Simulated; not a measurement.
# NdB2Ru3, r2SCAN: a self-consistent calculation at fixed positions

Program: an electronic-structure code (development build), plane waves with its own PAW datasets. The cell is a known structure type with other elements put in, at an estimated volume. It was generated, and needn't be a real material.

## Input

Lengths are in Å, energies in eV and positions fractional. Keys for the starting density, mixing and convergence are left out.

```yaml
crystal:
  lattice:
    - [2.773545, 4.803918, 0.0]
    - [-2.773545, 4.803918, 0.0]
    - [0.0, 0.0, 3.054255]
  atoms:
    - { symbol: Nd, position: [0.0, 0.0, 0.0] }
    - { symbol: B, position: [0.3333, 0.3334, 0.0] }
    - { symbol: B, position: [0.6666, 0.6667, 0.0] }
    - { symbol: Ru, position: [0.5, 0.5, 0.5] }
    - { symbol: Ru, position: [0.5, 0.0, 0.5] }
    - { symbol: Ru, position: [0.0, 0.5, 0.5] }
kpoints:
  mp_grid: { grid: [4, 4, 6], shift: [0.0, 0.0, 0.0] }
magnetization:
  spin_polarized: false
scf:
  occupations: { method: fermi_dirac, width: 0.0521 }
  lower_state_search: standard
hamiltonian:
  pseudopotentials: { kind: paw }
  xc: r2scan
basis:
  ecutwfc: 500
```

## Result

- Free energy: -25330.8666 eV per cell, -4221.8111 eV per atom (its zero depends on the PAW datasets)
- Energy extrapolated to zero smearing: -25330.8298 eV per cell
- Valence electrons: 68
- k-points at the start of the run: 28
- Spin: not polarised

Electrons near each atom are the smooth valence density's integral over a sphere (radii in Å: Nd 1.40, B 1.15, Ru 1.40). The spheres may overlap, only waves up to 11 Å⁻¹ are summed, and the values aren't ionic charges.

| Atom | Electrons |
|---|---|
| Nd 1 | 11.63 |
| B 2 | 3.08 |
| B 3 | 3.08 |
| Ru 4 | 15.46 |
| Ru 5 | 15.46 |
| Ru 6 | 15.46 |

Long-wave Fourier components of the smooth valence density, as its integral over the cell times exp(-iG·r), in electrons:

| h k l | d, Å | Re | Im |
|---|---|---|---|
| 0 1 0 | 4.804 | -5.16 | 0.00 |
| 1 0 0 | 4.804 | -5.16 | 0.00 |
| 1 1 0 | 4.804 | -5.16 | 0.00 |
| 0 0 1 | 3.054 | -19.9 | 0.00 |
| 1 -1 0 | 2.773 | -0.90 | 0.00 |
| 1 2 0 | 2.773 | -0.90 | 0.00 |
| 2 1 0 | 2.773 | -0.90 | 0.00 |
| 0 1 1 | 2.577 | 12.4 | 0.00 |
| 0 1 -1 | 2.577 | 12.4 | 0.00 |
| 1 0 1 | 2.577 | 12.4 | 0.00 |
| 1 0 -1 | 2.577 | 12.4 | 0.00 |
| 1 1 1 | 2.577 | 12.4 | 0.00 |
| 1 1 -1 | 2.577 | 12.4 | 0.00 |
| 0 2 0 | 2.402 | 26.3 | 0.00 |

This state isn't known to be the ground state.
